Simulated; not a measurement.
# SmTe, a composed functional: a self-consistent calculation at fixed positions

Program: an electronic-structure code (development build), plane waves with its own PAW datasets. The cell is strained, with displaced atoms. It was generated, and needn't be a real material.

## Input

Lengths are in Å, energies in eV and positions fractional. Keys for the starting density, mixing and convergence are left out.

```yaml
crystal:
  lattice:
    - [0.025071, 3.163329, 3.230491]
    - [3.274074, 0.090129, 3.165433]
    - [3.400839, 3.225036, -0.036636]
  atoms:
    - { symbol: Sm, position: [0.982077, 0.987525, 0.034998] }
    - { symbol: Te, position: [0.493112, 0.501298, 0.498552] }
kpoints:
  mp_grid: { grid: [5, 5, 5], shift: [0.0, 0.0, 0.5] }
magnetization:
  spin_polarized: false
scf:
  occupations: { method: fermi_dirac }
  lower_state_search: "off"
hamiltonian:
  pseudopotentials: { kind: paw }
  xc: { exchange: pbe, correlation: lyp }
basis:
  ecutwfc: 420
```

## Result

- Free energy: -15211.9000 eV per cell, -7605.9500 eV per atom (its zero depends on the PAW datasets)
- Energy extrapolated to zero smearing: -15211.6656 eV per cell
- Valence electrons: 32
- k-points at the start of the run: 63
- Spin: not polarised

Electrons near each atom are the smooth valence density's integral over a sphere (radii in Å: Sm 1.40, Te 1.40). The spheres may overlap, only waves up to 11 Å⁻¹ are summed, and the values aren't ionic charges.

| Atom | Electrons |
|---|---|
| Sm 1 | 13.70 |
| Te 2 | 14.28 |

Long-wave Fourier components of the smooth valence density, as the integral over the cell of the density times exp(-iG·r), in electrons:

| h k l | d, Å | Re | Im |
|---|---|---|---|
| 0 0 1 | 3.810 | -1.03 | -2.42 |
| 1 1 1 | 3.757 | -0.76 | -0.81 |
| 1 0 0 | 3.717 | -0.82 | 0.69 |
| 0 1 0 | 3.619 | -0.78 | 0.89 |
| 0 1 1 | 3.321 | 19.7 | -1.34 |
| 1 1 0 | 3.215 | 19.1 | 2.11 |
| 1 0 1 | 3.146 | 18.8 | -0.46 |
| 1 0 -1 | 2.347 | 13.6 | 2.41 |
| 1 1 2 | 2.340 | 13.6 | -1.24 |
| 1 2 1 | 2.274 | 13.4 | 0.57 |
| 2 1 1 | 2.260 | 13.2 | 1.13 |
| 0 1 -1 | 2.238 | 12.8 | 1.70 |
| 1 -1 0 | 2.232 | 13.0 | 0.57 |
| 0 1 2 | 2.030 | -1.04 | -1.96 |

A later search on this cell and these settings reached a state 4.5 meV per atom lower, so the state above isn't the ground state. Spin polarisation was switched off, and a magnetic state may lie much lower.
